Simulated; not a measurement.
# Ce2MnN3, PBE +U: a self-consistent calculation at fixed positions

Program: an electronic-structure code (development build), plane waves with its own PAW datasets. The cell is strained, with displaced atoms. It was generated, and needn't be a real material.

## Input

Lengths are in Å, energies in eV and positions fractional. Keys for the starting density, mixing and convergence are left out.

```yaml
crystal:
  lattice:
    - [-0.000212, 3.392637, -0.001875]
    - [3.689594, -0.00023, 0.003147]
    - [1.839462, 1.699594, -6.125018]
  atoms:
    - { symbol: Ce, position: [0.350245, 0.344985, 0.288134] }
    - { symbol: Ce, position: [0.641603, 0.639842, 0.706539] }
    - { symbol: Mn, position: [0.992732, 0.984233, 0.003941] }
    - { symbol: "N", position: [0.996847, 0.492775, 0.003976] }
    - { symbol: "N", position: [0.163939, 0.158751, 0.675904] }
    - { symbol: "N", position: [0.836215, 0.8219, 0.329732] }
kpoints:
  mp_grid: { grid: [6, 5, 3], shift: [0.5, 0.0, 0.5] }
magnetization:
  spin_polarized: true
scf:
  occupations: { method: fermi_dirac }
hamiltonian:
  pseudopotentials: { kind: paw }
  xc: pbe
  hubbard:
    projectors: atomic
    sites:
      - { species: Ce, l: f, u_eff: 6.01 }
      - { species: Mn, l: d, u_eff: 4.4 }
basis:
  ecutwfc: 420
```

## Result

- Free energy: -18201.4942 eV per cell, -3033.5824 eV per atom (its zero depends on the PAW datasets)
- Energy extrapolated to zero smearing: -18201.4605 eV per cell
- Valence electrons: 54
- k-points at the start of the run: 45
- Spin: collinear
- Total spin moment of the cell: about 4.4 μB

Electrons near each atom are the smooth valence density's integral over a sphere (radii in Å: Ce 1.40, Mn 1.40, N 1.02). The spheres may overlap, only waves up to 11 Å⁻¹ are summed, and the values aren't ionic charges. The spin moments are the program's own, from other spheres that don't overlap.

| Atom | Electrons | Spin moment, μB |
|---|---|---|
| Ce 1 | 9.58 | 0.77 |
| Ce 2 | 9.56 | 0.75 |
| Mn 3 | 15.61 | 2.60 |
| N 4 | 5.15 | -0.11 |
| N 5 | 4.91 | -0.18 |
| N 6 | 4.93 | -0.16 |

Long-wave Fourier components of the smooth valence density, as its integral over the cell times exp(-iG·r), in electrons:

| h k l | d, Å | Re | Im |
|---|---|---|---|
| 0 0 1 | 6.126 | 9.09 | -0.46 |
| 0 1 0 | 3.534 | 4.13 | 0.84 |
| 0 1 1 | 3.531 | 4.35 | 0.48 |
| 1 0 1 | 3.271 | 11.9 | -0.14 |
| 1 0 0 | 3.269 | 11.9 | 0.40 |
| 0 0 2 | 3.063 | 1.71 | -0.83 |
| 0 1 -1 | 2.740 | 7.25 | 0.71 |
| 0 1 2 | 2.735 | 7.19 | 0.92 |
| 1 0 2 | 2.611 | 12.8 | 0.47 |
| 1 0 -1 | 2.608 | 12.8 | 0.75 |
| 1 -1 0 | 2.498 | 18.3 | -0.91 |
| 1 1 1 | 2.497 | 18.2 | 1.79 |
| 1 -1 1 | 2.314 | 1.89 | -0.32 |
| 1 1 0 | 2.313 | 1.79 | 0.81 |

This state isn't known to be the ground state. An open f shell has many self-consistent states, and a run often ends in a higher one.
